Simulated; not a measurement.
# TmMg, a composed functional: a self-consistent calculation at fixed positions

Program: an electronic-structure code (development build), plane waves with its own PAW datasets. The cell matches entry 1522292 of the Crystallography Open Database, at 1.041 times its volume per atom.

## Input

Lengths are in Å, energies in eV and positions fractional. Keys for the starting density, mixing and convergence are left out.

```yaml
crystal:
  lattice:
    - [3.756815, 0.0, 0.0]
    - [0.0, 3.756815, 0.0]
    - [0.0, 0.0, 3.756815]
  atoms:
    - { symbol: Tm, position: [0.5, 0.5, 0.5] }
    - { symbol: Mg, position: [0.0, 0.0, 0.0] }
kpoints:
  mp_grid: { grid: [5, 5, 5], shift: [0.5, 0.5, 0.5] }
magnetization:
  spin_polarized: false
scf:
  occupations: { method: fermi_dirac, width: 0.0263 }
  lower_state_search: "off"
hamiltonian:
  pseudopotentials: { kind: paw }
  xc:
    exchange: { pbe: { weight: 1.0, kappa: 1.216, mu: 0.1515 } }
    correlation: pbe
basis:
  ecutwfc: 420
```

## Result

- Free energy: -14739.9224 eV per cell, -7369.9612 eV per atom (its zero depends on the PAW datasets)
- Energy extrapolated to zero smearing: -14739.9012 eV per cell
- Valence electrons: 33
- k-points at the start of the run: 10
- Spin: not polarised

Electrons near each atom are the smooth valence density's integral over a sphere (radii in Å: Tm 1.40, Mg 1.40). The spheres may overlap, only waves up to 11 Å⁻¹ are summed, and the values aren't ionic charges.

| Atom | Electrons |
|---|---|
| Tm 1 | 20.90 |
| Mg 2 | 8.97 |

Long-wave Fourier components of the smooth valence density, as its integral over the cell times exp(-iG·r), in electrons:

| h k l | d, Å | Re | Im |
|---|---|---|---|
| 0 0 1 | 3.757 | -9.83 | 0.00 |
| 0 1 0 | 3.757 | -9.83 | 0.00 |
| 1 0 0 | 3.757 | -9.83 | 0.00 |
| 0 1 1 | 2.656 | 21.3 | 0.00 |
| 0 1 -1 | 2.656 | 21.3 | 0.00 |
| 1 0 1 | 2.656 | 21.3 | 0.00 |
| 1 0 -1 | 2.656 | 21.3 | 0.00 |
| 1 1 0 | 2.656 | 21.3 | 0.00 |
| 1 -1 0 | 2.656 | 21.3 | 0.00 |
| 1 1 1 | 2.169 | -6.67 | 0.00 |
| 1 1 -1 | 2.169 | -6.67 | 0.00 |
| 1 -1 1 | 2.169 | -6.67 | 0.00 |
| 1 -1 -1 | 2.169 | -6.67 | 0.00 |
| 0 0 2 | 1.878 | 16.5 | 0.00 |

This state isn't known to be the ground state.
